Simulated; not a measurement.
# Ni2F12Pt2, PBE: a self-consistent calculation at fixed positions

Program: an electronic-structure code (development build), plane waves with its own PAW datasets. The cell matches entry 1536617 of the Crystallography Open Database, at 1.036 times its volume per atom.

## Input

Lengths are in Å, energies in eV and positions fractional. Keys for the starting density, mixing and convergence are left out.

```yaml
crystal:
  lattice:
    - [0.0, 2.8802865, 9.22876849]
    - [4.988797, 0.0, 0.0]
    - [0.0, -2.8802865, 4.61438424]
  atoms:
    - { symbol: Ni, position: [0.0, 0.5, 0.5] }
    - { symbol: Ni, position: [0.5, 0.0, 0.5] }
    - { symbol: F, position: [0.4345, 0.8075, 0.882] }
    - { symbol: F, position: [0.9345, 0.3075, 0.882] }
    - { symbol: F, position: [0.062, 0.82, 0.627] }
    - { symbol: F, position: [0.562, 0.32, 0.627] }
    - { symbol: F, position: [0.2545, 0.3725, 0.242] }
    - { symbol: F, position: [0.7545, 0.8725, 0.242] }
    - { symbol: F, position: [0.0655, 0.6925, 0.118] }
    - { symbol: F, position: [0.5655, 0.1925, 0.118] }
    - { symbol: F, position: [0.438, 0.68, 0.373] }
    - { symbol: F, position: [0.938, 0.18, 0.373] }
    - { symbol: F, position: [0.2455, 0.1275, 0.758] }
    - { symbol: F, position: [0.7455, 0.6275, 0.758] }
    - { symbol: Pt, position: [0.0, 0.0, 0.0] }
    - { symbol: Pt, position: [0.5, 0.5, 0.0] }
kpoints:
  mp_grid: { grid: [3, 4, 5], shift: [0.5, 0.0, 0.0] }
magnetization:
  spin_polarized: true
scf:
  occupations: { method: fermi_dirac }
hamiltonian:
  pseudopotentials: { kind: paw }
  xc: pbe
basis:
  ecutwfc: 420
```

## Result

- Free energy: -46416.1639 eV per cell, -2901.0102 eV per atom (its zero depends on the PAW datasets)
- Energy extrapolated to zero smearing: -46416.1617 eV per cell
- Valence electrons: 156
- k-points at the start of the run: 31
- Spin: collinear
- Total spin moment of the cell: about 4.0 μB

Electrons near each atom are the smooth valence density's integral over a sphere (radii in Å: Ni 1.38, F 0.96, Pt 1.40). The spheres may overlap, only waves up to 11 Å⁻¹ are summed, and the values aren't ionic charges. The spin moments are the program's own, from other spheres that don't overlap.

| Atom | Electrons | Spin moment, μB |
|---|---|---|
| Ni 1 | 17.68 | 1.60 |
| Ni 2 | 17.68 | 1.60 |
| F 3 | 6.74 | 0.04 |
| F 4 | 6.74 | 0.04 |
| F 5 | 6.74 | 0.04 |
| F 6 | 6.74 | 0.04 |
| F 7 | 6.74 | 0.04 |
| F 8 | 6.74 | 0.04 |
| F 9 | 6.74 | 0.04 |
| F 10 | 6.74 | 0.04 |
| F 11 | 6.74 | 0.04 |
| F 12 | 6.74 | 0.04 |
| F 13 | 6.74 | 0.04 |
| F 14 | 6.74 | 0.04 |
| Pt 15 | 17.73 | 0.05 |
| Pt 16 | 17.73 | 0.05 |

Long-wave Fourier components of the smooth valence density, as its integral over the cell times exp(-iG·r), in electrons:

| h k l | d, Å | Re | Im |
|---|---|---|---|
| 2 0 1 | 4.614 | -2.64 | 0.00 |
| 0 0 1 | 4.124 | -1.50 | 0.00 |
| 1 1 0 | 4.124 | -1.50 | 0.00 |
| 1 -1 0 | 4.124 | -1.50 | 0.00 |
| 2 0 0 | 3.665 | 62.6 | 0.00 |
| 1 1 1 | 3.665 | 62.6 | 0.00 |
| 1 -1 1 | 3.665 | 62.6 | 0.00 |
| 2 0 2 | 2.701 | 36.5 | 0.00 |
| 3 1 1 | 2.701 | 36.5 | 0.00 |
| 3 -1 1 | 2.701 | 36.5 | 0.00 |
| 1 1 -1 | 2.494 | 14.5 | 0.00 |
| 1 -1 -1 | 2.494 | 14.5 | 0.00 |
| 0 2 0 | 2.494 | 14.5 | 0.00 |
| 4 0 1 | 2.331 | -8.78 | 0.00 |

This state isn't known to be the ground state.
